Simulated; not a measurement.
# AgNCu3, a composed functional: a self-consistent calculation at fixed positions

Program: an electronic-structure code (development build), plane waves with its own PAW datasets. The cell is a known structure type with other elements put in, at an estimated volume. It was generated, and needn't be a real material.

## Input

Lengths are in Å, energies in eV and positions fractional. Keys for the starting density, mixing and convergence are left out.

```yaml
crystal:
  lattice:
    - [3.964565, 0.0, 0.0]
    - [0.0, 3.964565, 0.0]
    - [0.0, 0.0, 3.964565]
  atoms:
    - { symbol: Ag, position: [0.0, 0.0, 0.0], spin: 0.0 }
    - { symbol: "N", position: [0.5, 0.5, 0.5], spin: 0.0 }
    - { symbol: Cu, position: [0.0, 0.5, 0.5], spin: 1.0 }
    - { symbol: Cu, position: [0.5, 0.0, 0.5], spin: 1.0 }
    - { symbol: Cu, position: [0.5, 0.5, 0.0], spin: 1.0 }
kpoints:
  mp_grid: { grid: [5, 5, 5], shift: [0, 0, 0] }
magnetization:
  spin_polarized: true
scf:
  occupations: { method: cold, width: 0.0367 }
hamiltonian:
  pseudopotentials: { kind: paw }
  xc: { exchange: pbe, correlation: pbe, exx: { coeff: 0.067 } }
basis:
  ecutwfc: 420
```

## Result

- Free energy: -27848.6278 eV per cell, -5569.7256 eV per atom (its zero depends on the PAW datasets)
- Energy extrapolated to zero smearing: -27848.6277 eV per cell
- Valence electrons: 81
- k-points at the start of the run: 10
- Spin: collinear, with every site's spin moment under 0.01 μB

Electrons near each atom are the smooth valence density's integral over a sphere (radii in Å: Ag 1.40, N 1.02, Cu 1.40). The spheres may overlap, only waves up to 11 Å⁻¹ are summed, and the values aren't ionic charges.

| Atom | Electrons |
|---|---|
| Ag 1 | 18.10 |
| N 2 | 4.88 |
| Cu 3 | 18.78 |
| Cu 4 | 18.78 |
| Cu 5 | 18.78 |

Long-wave Fourier components of the smooth valence density, as its integral over the cell times exp(-iG·r), in electrons:

| h k l | d, Å | Re | Im |
|---|---|---|---|
| 0 0 1 | 3.965 | -5.20 | 0.00 |
| 0 1 0 | 3.965 | -5.20 | 0.00 |
| 1 0 0 | 3.965 | -5.20 | 0.00 |
| 0 1 1 | 2.803 | 1.02 | 0.00 |
| 0 1 -1 | 2.803 | 1.02 | 0.00 |
| 1 0 1 | 2.803 | 1.02 | 0.00 |
| 1 0 -1 | 2.803 | 1.02 | 0.00 |
| 1 1 0 | 2.803 | 1.02 | 0.00 |
| 1 -1 0 | 2.803 | 1.02 | 0.00 |
| 1 1 1 | 2.289 | 45.0 | 0.00 |
| 1 1 -1 | 2.289 | 45.0 | 0.00 |
| 1 -1 1 | 2.289 | 45.0 | 0.00 |
| 1 -1 -1 | 2.289 | 45.0 | 0.00 |
| 0 0 2 | 1.982 | 44.2 | 0.00 |

This state isn't known to be the ground state.
